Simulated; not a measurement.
# K4Zn2Ge2O8, a composed functional: a self-consistent calculation at fixed positions

Program: an electronic-structure code (development build), plane waves with its own PAW datasets. The cell is a known structure type with other elements put in, then strained and with its atoms displaced. It was generated, and needn't be a real material.

## Input

Lengths are in Å, energies in eV and positions fractional. Keys for the starting density, mixing and convergence are left out.

```yaml
crystal:
  lattice:
    - [6.223406, 0.082925, 0.002795]
    - [0.086816, 6.26098, 0.052331]
    - [-0.00509, 0.062774, 7.856868]
  atoms:
    - { symbol: K, position: [0.03582, 0.842885, 0.887625] }
    - { symbol: K, position: [0.536667, 0.151206, 0.348648] }
    - { symbol: K, position: [0.53058, 0.691742, 0.111093] }
    - { symbol: K, position: [0.047285, 0.310309, 0.628914] }
    - { symbol: Zn, position: [0.503939, 0.698651, 0.610424] }
    - { symbol: Zn, position: [0.038949, 0.334211, 0.172498] }
    - { symbol: Ge, position: [0.023555, 0.885866, 0.372187] }
    - { symbol: Ge, position: [0.527359, 0.137507, 0.879399] }
    - { symbol: O, position: [0.599564, 0.361242, 0.648776] }
    - { symbol: O, position: [0.129062, 0.702468, 0.165299] }
    - { symbol: O, position: [0.638363, 0.831435, 0.881634] }
    - { symbol: O, position: [0.173569, 0.160431, 0.383249] }
    - { symbol: O, position: [0.632724, 0.808035, 0.402858] }
    - { symbol: O, position: [0.174062, 0.219689, 0.883622] }
    - { symbol: O, position: [0.144922, 0.674076, 0.59794] }
    - { symbol: O, position: [0.645712, 0.32128, 0.08956] }
kpoints:
  mp_grid: { grid: [3, 3, 3], shift: [0.0, 0.5, 0.0] }
magnetization:
  spin_polarized: false
scf:
  occupations: { method: cold, width: 0.2562 }
  lower_state_search: "off"
hamiltonian:
  pseudopotentials: { kind: paw }
  xc: { exchange: r2scan, correlation: pbe }
basis:
  ecutwfc: 500
```

## Result

- Free energy: -25965.3652 eV per cell, -1622.8353 eV per atom (its zero depends on the PAW datasets)
- Energy extrapolated to zero smearing: -25965.3652 eV per cell
- Valence electrons: 136
- k-points at the start of the run: 14
- Spin: not polarised

Electrons near each atom are the smooth valence density's integral over a sphere (radii in Å: K 1.40, Zn 1.40, Ge 1.40, O 0.95). The spheres may overlap, only waves up to 11 Å⁻¹ are summed, and the values aren't ionic charges.

| Atom | Electrons |
|---|---|
| K 1 | 7.97 |
| K 2 | 8.08 |
| K 3 | 8.09 |
| K 4 | 8.07 |
| Zn 5 | 11.04 |
| Zn 6 | 10.68 |
| Ge 7 | 12.54 |
| Ge 8 | 12.49 |
| O 9 | 5.45 |
| O 10 | 5.52 |
| O 11 | 5.58 |
| O 12 | 5.61 |
| O 13 | 5.55 |
| O 14 | 5.49 |
| O 15 | 5.47 |
| O 16 | 5.51 |

Long-wave Fourier components of the smooth valence density, as its integral over the cell times exp(-iG·r), in electrons:

| h k l | d, Å | Re | Im |
|---|---|---|---|
| 0 0 1 | 7.856 | -1.70 | -3.14 |
| 0 1 0 | 6.259 | 9.95 | 0.73 |
| 1 0 0 | 6.222 | -3.56 | -5.04 |
| 0 1 1 | 4.935 | 1.25 | -12.4 |
| 1 0 -1 | 4.879 | -3.24 | 20.0 |
| 1 0 1 | 4.876 | -7.19 | -10.8 |
| 0 1 -1 | 4.857 | -0.71 | -8.35 |
| 1 1 0 | 4.474 | -2.80 | -0.55 |
| 1 -1 0 | 4.354 | 2.27 | 1.81 |
| 0 0 2 | 3.928 | -0.31 | 5.31 |
| 1 1 1 | 3.906 | -8.49 | 2.68 |
| 1 1 -1 | 3.869 | -5.68 | 7.83 |
| 1 -1 -1 | 3.827 | -7.11 | -3.08 |
| 1 -1 1 | 3.789 | -9.31 | -5.31 |

This state isn't known to be the ground state.
